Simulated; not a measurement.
# TeCl5, PBE: a self-consistent calculation at fixed positions

Program: an electronic-structure code (development build), plane waves with its own PAW datasets. The system is an isolated atom, molecule or cluster in a periodic box.

## Input

Lengths are in Å, energies in eV and positions fractional. Keys for the starting density, mixing and convergence are left out.

```yaml
crystal:
  lattice:
    - [13.375593, 0.0, 0.0]
    - [0.0, 13.375593, 0.0]
    - [0.0, 0.0, 13.375593]
  atoms:
    - { symbol: Te, position: [0.5, 0.5, 0.5] }
    - { symbol: Cl, position: [0.6811165, 0.5, 0.5] }
    - { symbol: Cl, position: [0.5, 0.6811165, 0.5] }
    - { symbol: Cl, position: [0.5, 0.5, 0.3188835] }
    - { symbol: Cl, position: [0.3188835, 0.5, 0.5] }
    - { symbol: Cl, position: [0.5, 0.5, 0.6811165] }
kpoints:
  mp_grid: { grid: [1, 1, 1], shift: [0.0, 0.0, 0.0] }
magnetization:
  spin_polarized: false
scf:
  occupations: { method: fermi_dirac }
  lower_state_search: "off"
hamiltonian:
  pseudopotentials: { kind: paw }
  xc: pbe
basis:
  ecutwfc: 420
```

## Result

- Free energy: -12379.5303 eV per cell, -2063.2550 eV per atom (its zero depends on the PAW datasets)
- Energy extrapolated to zero smearing: -12379.4518 eV per cell
- Valence electrons: 51
- k-points at the start of the run: 1
- Spin: not polarised

Electrons near each atom are the smooth valence density's integral over a sphere (radii in Å: Te 1.40, Cl 1.28). The spheres may overlap, only waves up to 11 Å⁻¹ are summed, and the values aren't ionic charges.

| Atom | Electrons |
|---|---|
| Te 1 | 13.98 |
| Cl 2 | 6.13 |
| Cl 3 | 6.13 |
| Cl 4 | 6.13 |
| Cl 5 | 6.13 |
| Cl 6 | 6.13 |

Long-wave Fourier components of the smooth valence density, as its integral over the cell times exp(-iG·r), in electrons:

| h k l | d, Å | Re | Im |
|---|---|---|---|
| 0 0 1 | 13.376 | -41.2 | 0.00 |
| 0 1 0 | 13.376 | -45.2 | 6.21 |
| 1 0 0 | 13.376 | -41.2 | 0.00 |
| 0 1 1 | 9.458 | 36.0 | -5.99 |
| 0 1 -1 | 9.458 | 36.0 | -5.99 |
| 1 0 1 | 9.458 | 32.2 | 0.00 |
| 1 0 -1 | 9.458 | 32.2 | 0.00 |
| 1 1 0 | 9.458 | 36.0 | -5.99 |
| 1 -1 0 | 9.458 | 36.0 | 5.99 |
| 1 1 1 | 7.722 | -27.5 | 5.78 |
| 1 1 -1 | 7.722 | -27.5 | 5.78 |
| 1 -1 1 | 7.722 | -27.5 | -5.78 |
| 1 -1 -1 | 7.722 | -27.5 | -5.78 |
| 0 0 2 | 6.688 | 24.0 | 0.00 |

This state isn't known to be the ground state.
